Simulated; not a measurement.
# Ti4Zr2O10, a composed functional: a self-consistent calculation at fixed positions

Program: an electronic-structure code (development build), plane waves with its own PAW datasets. The cell is a known structure type with other elements put in, at an estimated volume. It was generated, and needn't be a real material.

## Input

Lengths are in Å, energies in eV and positions fractional. Keys for the starting density, mixing and convergence are left out.

```yaml
crystal:
  lattice:
    - [0.0, 5.061967, 0.0]
    - [5.059802, -2.530984, 0.0]
    - [2.61927, 0.0, -6.612155]
  atoms:
    - { symbol: Ti, position: [0.631, 0.2594, 0.7804] }
    - { symbol: Ti, position: [0.3716, 0.7406, 0.7196] }
    - { symbol: Ti, position: [0.369, 0.7406, 0.2196] }
    - { symbol: Ti, position: [0.6284, 0.2594, 0.2804] }
    - { symbol: Zr, position: [0.0, 0.0, 0.0] }
    - { symbol: Zr, position: [0.0, 0.0, 0.5] }
    - { symbol: O, position: [0.029, 0.38, 0.344] }
    - { symbol: O, position: [0.649, 0.62, 0.156] }
    - { symbol: O, position: [0.971, 0.62, 0.656] }
    - { symbol: O, position: [0.351, 0.38, 0.844] }
    - { symbol: O, position: [0.261, 0.836, 0.944] }
    - { symbol: O, position: [0.425, 0.164, 0.556] }
    - { symbol: O, position: [0.739, 0.164, 0.056] }
    - { symbol: O, position: [0.575, 0.836, 0.444] }
    - { symbol: O, position: [0.805, 0.0, 0.75] }
    - { symbol: O, position: [0.195, 0.0, 0.25] }
kpoints:
  mp_grid: { grid: [4, 4, 3], shift: [0.0, 0.0, 0.0] }
magnetization:
  spin_polarized: false
scf:
  occupations: { method: fermi_dirac }
  lower_state_search: "off"
hamiltonian:
  pseudopotentials: { kind: paw }
  xc: { exchange: r2scan, correlation: pbesol }
basis:
  ecutwfc: 500
```

## Result

- Free energy: -24160.9780 eV per cell, -1510.0611 eV per atom (its zero depends on the PAW datasets)
- Energy extrapolated to zero smearing: -24160.8175 eV per cell
- Valence electrons: 132
- k-points at the start of the run: 17
- Spin: not polarised

Electrons near each atom are the smooth valence density's integral over a sphere (radii in Å: Ti 1.40, Zr 1.40, O 0.95). The spheres may overlap, only waves up to 11 Å⁻¹ are summed, and the values aren't ionic charges.

| Atom | Electrons |
|---|---|
| Ti 1 | 11.82 |
| Ti 2 | 11.82 |
| Ti 3 | 11.82 |
| Ti 4 | 11.82 |
| Zr 5 | 10.89 |
| Zr 6 | 10.89 |
| O 7 | 5.90 |
| O 8 | 5.90 |
| O 9 | 5.90 |
| O 10 | 5.90 |
| O 11 | 5.90 |
| O 12 | 5.90 |
| O 13 | 5.90 |
| O 14 | 5.90 |
| O 15 | 5.93 |
| O 16 | 5.93 |

Long-wave Fourier components of the smooth valence density, as its integral over the cell times exp(-iG·r), in electrons:

| h k l | d, Å | Re | Im |
|---|---|---|---|
| 0 1 0 | 4.704 | 21.0 | 0.00 |
| 1 0 0 | 4.458 | -11.1 | 0.00 |
| 1 -1 0 | 4.458 | -11.1 | 0.00 |
| 1 0 1 | 4.037 | -0.48 | 0.00 |
| 1 -1 -1 | 4.037 | 0.48 | 0.00 |
| 1 -1 1 | 3.429 | 1.63 | 0.00 |
| 1 0 -1 | 3.429 | -1.63 | 0.00 |
| 0 1 2 | 3.346 | 31.3 | 0.00 |
| 0 0 2 | 3.306 | -18.0 | 0.00 |
| 1 0 2 | 2.909 | 22.0 | 0.00 |
| 1 -1 -2 | 2.909 | 22.0 | 0.00 |
| 1 1 1 | 2.795 | -1.80 | 0.00 |
| 1 -2 -1 | 2.795 | 1.80 | 0.00 |
| 1 -2 0 | 2.666 | 24.8 | 0.00 |

This state isn't known to be the ground state.
